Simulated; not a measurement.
# CoW2B2, a composed functional: a self-consistent calculation at fixed positions

Program: an electronic-structure code (development build), plane waves with its own PAW datasets. The cell is strained, with displaced atoms. It was generated, and needn't be a real material.

## Input

Lengths are in Å, energies in eV and positions fractional. Keys for the starting density, mixing and convergence are left out.

```yaml
crystal:
  lattice:
    - [0.075281, -0.032653, 3.246235]
    - [3.583325, -2.276143, 1.730395]
    - [3.514949, 2.286847, -1.562748]
  atoms:
    - { symbol: Co, position: [0.96481, 0.002225, 0.992143] }
    - { symbol: W, position: [0.475854, 0.703469, 0.695631] }
    - { symbol: W, position: [0.501588, 0.296542, 0.278707] }
    - { symbol: B, position: [0.75517, 0.702523, 0.287345] }
    - { symbol: B, position: [0.206539, 0.289226, 0.663262] }
kpoints:
  mp_grid: { grid: [7, 5, 5], shift: [0.5, 0.5, 0.0] }
magnetization:
  spin_polarized: false
scf:
  occupations: { method: gaussian, width: 0.0511 }
  lower_state_search: "off"
hamiltonian:
  pseudopotentials: { kind: paw }
  xc: { exchange: r2scan, correlation: pbe }
basis:
  ecutwfc: 500
```

## Result

- Free energy: -26236.1848 eV per cell, -5247.2370 eV per atom (its zero depends on the PAW datasets)
- Energy extrapolated to zero smearing: -26236.1829 eV per cell
- Valence electrons: 51
- k-points at the start of the run: 88
- Spin: not polarised

Electrons near each atom are the smooth valence density's integral over a sphere (radii in Å: Co 1.39, W 1.40, B 1.15). The spheres may overlap, only waves up to 11 Å⁻¹ are summed, and the values aren't ionic charges.

| Atom | Electrons |
|---|---|
| Co 1 | 17.67 |
| W 2 | 12.69 |
| W 3 | 12.75 |
| B 4 | 3.28 |
| B 5 | 3.31 |

Long-wave Fourier components of the smooth valence density, as its integral over the cell times exp(-iG·r), in electrons:

| h k l | d, Å | Re | Im |
|---|---|---|---|
| 0 0 1 | 3.824 | 7.87 | 0.09 |
| 0 1 0 | 3.811 | 7.72 | -0.22 |
| 0 1 1 | 3.546 | 2.30 | -0.07 |
| 1 1 0 | 3.003 | 15.0 | 2.59 |
| 1 0 -1 | 2.898 | 12.2 | 2.21 |
| 1 1 -1 | 2.663 | 0.33 | 2.00 |
| 1 0 0 | 2.612 | -0.45 | 1.76 |
| 0 1 -1 | 2.265 | 19.1 | -1.29 |
| 1 2 0 | 2.167 | 17.7 | 2.56 |
| 1 1 1 | 2.144 | 17.2 | 3.75 |
| 0 1 2 | 2.099 | 15.5 | 1.62 |
| 1 0 -2 | 2.093 | 18.2 | 0.40 |
| 0 2 1 | 2.093 | 16.1 | 0.67 |
| 1 -1 -1 | 2.064 | 16.9 | 1.76 |

This state isn't known to be the ground state.
